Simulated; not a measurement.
# P2S2Hf2, r2SCAN with spin-orbit coupling: a self-consistent calculation at fixed positions

Program: an electronic-structure code (development build), plane waves with its own PAW datasets. The cell is a known structure type with other elements put in, at an estimated volume. It was generated, and needn't be a real material.

## Input

Lengths are in Å, energies in eV and positions fractional. Keys for the starting density, mixing and convergence are left out.

```yaml
crystal:
  lattice:
    - [3.739617, 0.0, 0.0]
    - [0.0, 3.739617, 0.0]
    - [0.0, 0.0, 7.747092]
  atoms:
    - { symbol: P, position: [0.0, 0.0, 0.0] }
    - { symbol: P, position: [0.5, 0.5, 0.0] }
    - { symbol: S, position: [0.5, 0.0, 0.6435] }
    - { symbol: S, position: [0.0, 0.5, 0.3565] }
    - { symbol: Hf, position: [0.5, 0.0, 0.261] }
    - { symbol: Hf, position: [0.0, 0.5, 0.739] }
kpoints:
  mp_grid: { grid: [5, 5, 3], shift: [0.5, 0.5, 0.5] }
magnetization:
  noncollinear: true
  spin_orbit: true
scf:
  occupations: { method: gaussian, width: 0.0136 }
hamiltonian:
  pseudopotentials: { kind: paw_fr }
  xc: r2scan
basis:
  ecutwfc: 500
```

## Result

- Free energy: -34751.1495 eV per cell, -5791.8583 eV per atom (its zero depends on the PAW datasets)
- Energy extrapolated to zero smearing: -34751.1491 eV per cell
- Valence electrons: 74
- k-points at the start of the run: 12
- Spin: spinor wavefunctions, with every site's spin moment under 0.01 μB

Electrons near each atom are the smooth valence density's integral over a sphere (radii in Å: P 1.39, S 1.32, Hf 1.40). The spheres may overlap, only waves up to 11 Å⁻¹ are summed, and the values aren't ionic charges.

| Atom | Electrons |
|---|---|
| P 1 | 4.66 |
| P 2 | 4.66 |
| S 3 | 5.43 |
| S 4 | 5.43 |
| Hf 5 | 23.83 |
| Hf 6 | 23.83 |

Long-wave Fourier components of the smooth valence density, as its integral over the cell times exp(-iG·r), in electrons:

| h k l | d, Å | Re | Im |
|---|---|---|---|
| 0 0 1 | 7.747 | -1.28 | 0.00 |
| 0 0 2 | 3.873 | -35.7 | 0.00 |
| 0 1 1 | 3.368 | 0.00 | -32.1 |
| 0 1 -1 | 3.368 | 0.00 | 32.1 |
| 1 0 1 | 3.368 | 0.00 | 32.1 |
| 1 0 -1 | 3.368 | 0.00 | -32.1 |
| 0 1 2 | 2.690 | 0.00 | 0.06 |
| 0 1 -2 | 2.690 | 0.00 | -0.06 |
| 1 0 2 | 2.690 | 0.00 | -0.06 |
| 1 0 -2 | 2.690 | 0.00 | 0.06 |
| 1 1 0 | 2.644 | -33.2 | 0.00 |
| 1 -1 0 | 2.644 | -33.2 | 0.00 |
| 0 0 3 | 2.582 | 11.9 | 0.00 |
| 1 1 1 | 2.502 | 6.52 | 0.00 |

This state isn't known to be the ground state.
